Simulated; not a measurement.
# Au5Sr, HSE06: a self-consistent calculation at fixed positions

Program: an electronic-structure code (development build), plane waves with its own PAW datasets. The cell is a crystal's, with a point defect. It was generated, and needn't be a real material.

## Input

Lengths are in Å, energies in eV and positions fractional. Keys for the starting density, mixing and convergence are left out.

```yaml
crystal:
  lattice:
    - [2.811876, 4.856253, -0.028842]
    - [-2.837097, 4.870815, 0.136156]
    - [-0.135353, 0.050826, 4.497555]
  atoms:
    - { symbol: Au, position: [0.988253, 0.99468, 0.026471] }
    - { symbol: Au, position: [0.361691, 0.313684, 0.022396] }
    - { symbol: Sr, position: [0.671804, 0.667736, 0.008987] }
    - { symbol: Au, position: [0.480199, 0.533428, 0.49763] }
    - { symbol: Au, position: [0.516325, 0.995216, 0.506971] }
    - { symbol: Au, position: [0.005551, 0.499846, 0.505293] }
kpoints:
  mp_grid: { grid: [2, 2, 3], shift: [0, 0, 0] }
magnetization:
  spin_polarized: false
scf:
  occupations: { method: methfessel_paxton, width: 0.0137 }
hamiltonian:
  pseudopotentials: { kind: paw }
  xc: hse06
basis:
  ecutwfc: 420
```

## Result

The hybrid ran on the mesh above. Its free energy and density were then corrected to a 4×4×4 mesh, by adding the change that a PBE run showed between the two meshes.

- Free energy: -69306.9721 eV per cell, -11551.1620 eV per atom (its zero depends on the PAW datasets)
- Valence electrons: 105
- k-points at the start of the run: 8
- Spin: not polarised

Electrons near each atom are the smooth valence density's integral over a sphere (radii in Å: Au 1.40, Sr 1.40). The spheres may overlap, only waves up to 11 Å⁻¹ are summed, and the values aren't ionic charges.

| Atom | Electrons |
|---|---|
| Au 1 | 17.70 |
| Au 2 | 17.95 |
| Sr 3 | 8.41 |
| Au 4 | 17.98 |
| Au 5 | 18.01 |
| Au 6 | 17.95 |

Long-wave Fourier components of the smooth valence density, as the integral over the cell of the density times exp(-iG·r), in electrons:

| h k l | d, Å | Re | Im |
|---|---|---|---|
| 0 1 0 | 4.889 | -9.20 | -3.94 |
| 1 0 0 | 4.871 | -13.2 | -5.35 |
| 1 1 0 | 4.863 | -10.9 | 9.89 |
| 0 0 1 | 4.491 | -8.76 | -4.07 |
| 0 1 1 | 3.415 | 16.6 | -10.9 |
| 1 0 -1 | 3.370 | 15.7 | -2.73 |
| 1 1 1 | 3.336 | 18.3 | 5.76 |
| 1 1 -1 | 3.263 | 15.1 | 10.2 |
| 1 0 1 | 3.238 | 13.3 | -4.19 |
| 0 1 -1 | 3.209 | 18.4 | -8.67 |
| 1 -1 0 | 2.821 | 14.4 | 2.53 |
| 1 2 0 | 2.816 | 15.8 | 5.42 |
| 2 1 0 | 2.806 | 14.7 | -2.41 |
| 1 -1 -1 | 2.455 | 32.2 | -3.30 |

This state isn't known to be the ground state.
